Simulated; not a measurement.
# Cd2C2S6, r2SCAN: a self-consistent calculation at fixed positions

Program: an electronic-structure code (development build), plane waves with its own PAW datasets. The cell is a known structure type with other elements put in, at an estimated volume. It was generated, and needn't be a real material.

## Input

Lengths are in Å, energies in eV and positions fractional. Keys for the starting density, mixing and convergence are left out.

```yaml
crystal:
  lattice:
    - [2.989348, 5.1777, 0.0]
    - [-2.989348, 5.1777, 0.0]
    - [-2.989348, 1.725897, 6.240619]
  atoms:
    - { symbol: Cd, position: [0.3291, 0.3418, 0.9873] }
    - { symbol: Cd, position: [0.67128, 0.65744, 0.01394] }
    - { symbol: C, position: [0.0567, 0.8866, 0.17] }
    - { symbol: C, position: [0.9424, 0.1152, 0.8271] }
    - { symbol: S, position: [0.7651, 0.1362, 0.2603] }
    - { symbol: S, position: [0.0987, 0.5048, 0.2603] }
    - { symbol: S, position: [0.3965, 0.8384, 0.2603] }
    - { symbol: S, position: [0.2303, 0.8648, 0.7413] }
    - { symbol: S, position: [0.9049, 0.489, 0.7413] }
    - { symbol: S, position: [0.6061, 0.1636, 0.7413] }
kpoints:
  mp_grid: { grid: [4, 4, 3], shift: [0.0, 0.0, 0.0] }
magnetization:
  spin_polarized: false
scf:
  occupations: { method: fermi_dirac }
  lower_state_search: "off"
hamiltonian:
  pseudopotentials: { kind: paw }
  xc: r2scan
basis:
  ecutwfc: 500
```

## Result

- Free energy: -22471.5962 eV per cell, -2247.1596 eV per atom (its zero depends on the PAW datasets)
- Energy extrapolated to zero smearing: -22471.4827 eV per cell
- Valence electrons: 84
- k-points at the start of the run: 26
- Spin: not polarised

Electrons near each atom are the smooth valence density's integral over a sphere (radii in Å: Cd 1.40, C 1.06, S 1.32). The spheres may overlap, only waves up to 11 Å⁻¹ are summed, and the values aren't ionic charges.

| Atom | Electrons |
|---|---|
| Cd 1 | 18.80 |
| Cd 2 | 18.79 |
| C 3 | 3.52 |
| C 4 | 3.58 |
| S 5 | 5.26 |
| S 6 | 5.26 |
| S 7 | 5.26 |
| S 8 | 5.28 |
| S 9 | 5.28 |
| S 10 | 5.28 |

Long-wave Fourier components of the smooth valence density, as its integral over the cell times exp(-iG·r), in electrons:

| h k l | d, Å | Re | Im |
|---|---|---|---|
| 0 0 1 | 6.241 | 37.1 | -0.10 |
| 0 1 1 | 4.990 | -9.01 | 0.03 |
| 1 0 0 | 4.990 | -9.02 | 0.03 |
| 1 1 0 | 4.990 | -9.02 | -0.03 |
| 0 1 0 | 4.531 | -12.0 | -0.27 |
| 1 0 -1 | 4.531 | -12.0 | -0.28 |
| 1 1 1 | 4.531 | -12.0 | 0.28 |
| 1 1 -1 | 3.472 | -12.3 | -0.24 |
| 0 1 2 | 3.472 | -12.2 | 0.25 |
| 1 0 1 | 3.472 | -12.3 | 0.24 |
| 0 0 2 | 3.120 | 8.75 | -0.10 |
| 0 1 -1 | 3.034 | -18.4 | -0.09 |
| 1 0 -2 | 3.034 | -18.4 | -0.09 |
| 1 1 2 | 3.034 | -18.4 | 0.09 |

This state isn't known to be the ground state.
